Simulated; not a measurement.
# Ag2O2Se2La2, a composed functional: a self-consistent calculation at fixed positions

Program: an electronic-structure code (development build), plane waves with its own PAW datasets. The cell is a known structure type with other elements put in, then strained and with its atoms displaced. It was generated, and needn't be a real material.

## Input

Lengths are in Å, energies in eV and positions fractional. Keys for the starting density, mixing and convergence are left out.

```yaml
crystal:
  lattice:
    - [4.256346, 0.007779, 0.016587]
    - [0.007779, 4.211436, 0.003039]
    - [0.037019, 0.006782, 9.389547]
  atoms:
    - { symbol: Ag, position: [0.75417, 0.221672, 0.502142] }
    - { symbol: Ag, position: [0.237324, 0.809901, 0.485515] }
    - { symbol: O, position: [0.786889, 0.247301, 0.986069] }
    - { symbol: O, position: [0.288951, 0.809826, 0.993196] }
    - { symbol: Se, position: [0.244714, 0.351971, 0.678356] }
    - { symbol: Se, position: [0.709391, 0.737314, 0.306649] }
    - { symbol: La, position: [0.237459, 0.234851, 0.132965] }
    - { symbol: La, position: [0.763251, 0.767176, 0.848009] }
kpoints:
  mp_grid: { grid: [4, 4, 2], shift: [0.0, 0.5, 0.0] }
magnetization:
  spin_polarized: false
scf:
  occupations: { method: fermi_dirac }
  lower_state_search: "off"
hamiltonian:
  pseudopotentials: { kind: paw }
  xc: { exchange: r2scan, correlation: pbe }
total_charge: -2
basis:
  ecutwfc: 500
```

## Result

- Free energy: -39813.8840 eV per cell, -4976.7355 eV per atom (its zero depends on the PAW datasets)
- Energy extrapolated to zero smearing: -39813.8352 eV per cell
- Valence electrons: 106
- k-points at the start of the run: 16
- Spin: not polarised

Electrons near each atom are the smooth valence density's integral over a sphere (radii in Å: Ag 1.40, O 0.95, Se 1.40, La 1.40). The spheres may overlap, only waves up to 11 Å⁻¹ are summed, and the values aren't ionic charges.

| Atom | Electrons |
|---|---|
| Ag 1 | 18.20 |
| Ag 2 | 18.23 |
| O 3 | 5.73 |
| O 4 | 5.75 |
| Se 5 | 15.29 |
| Se 6 | 15.27 |
| La 7 | 8.31 |
| La 8 | 8.28 |

Long-wave Fourier components of the smooth valence density, as its integral over the cell times exp(-iG·r), in electrons:

| h k l | d, Å | Re | Im |
|---|---|---|---|
| 0 0 1 | 9.389 | -24.4 | -0.48 |
| 0 0 2 | 4.695 | 20.7 | 1.73 |
| 1 0 0 | 4.256 | -0.28 | -0.35 |
| 0 1 0 | 4.211 | 2.86 | 1.34 |
| 1 0 1 | 3.888 | 12.0 | 3.98 |
| 1 0 -1 | 3.865 | -12.3 | -2.79 |
| 0 1 1 | 3.845 | 12.0 | -6.11 |
| 0 1 -1 | 3.841 | -15.5 | 6.11 |
| 1 0 2 | 3.166 | -18.9 | -3.90 |
| 1 0 -2 | 3.141 | 25.0 | -0.18 |
| 0 1 2 | 3.137 | -11.0 | 0.59 |
| 0 1 -2 | 3.133 | 38.4 | -10.8 |
| 0 0 3 | 3.130 | -3.18 | 0.43 |
| 1 1 0 | 2.999 | 5.64 | -2.73 |

This state isn't known to be the ground state.
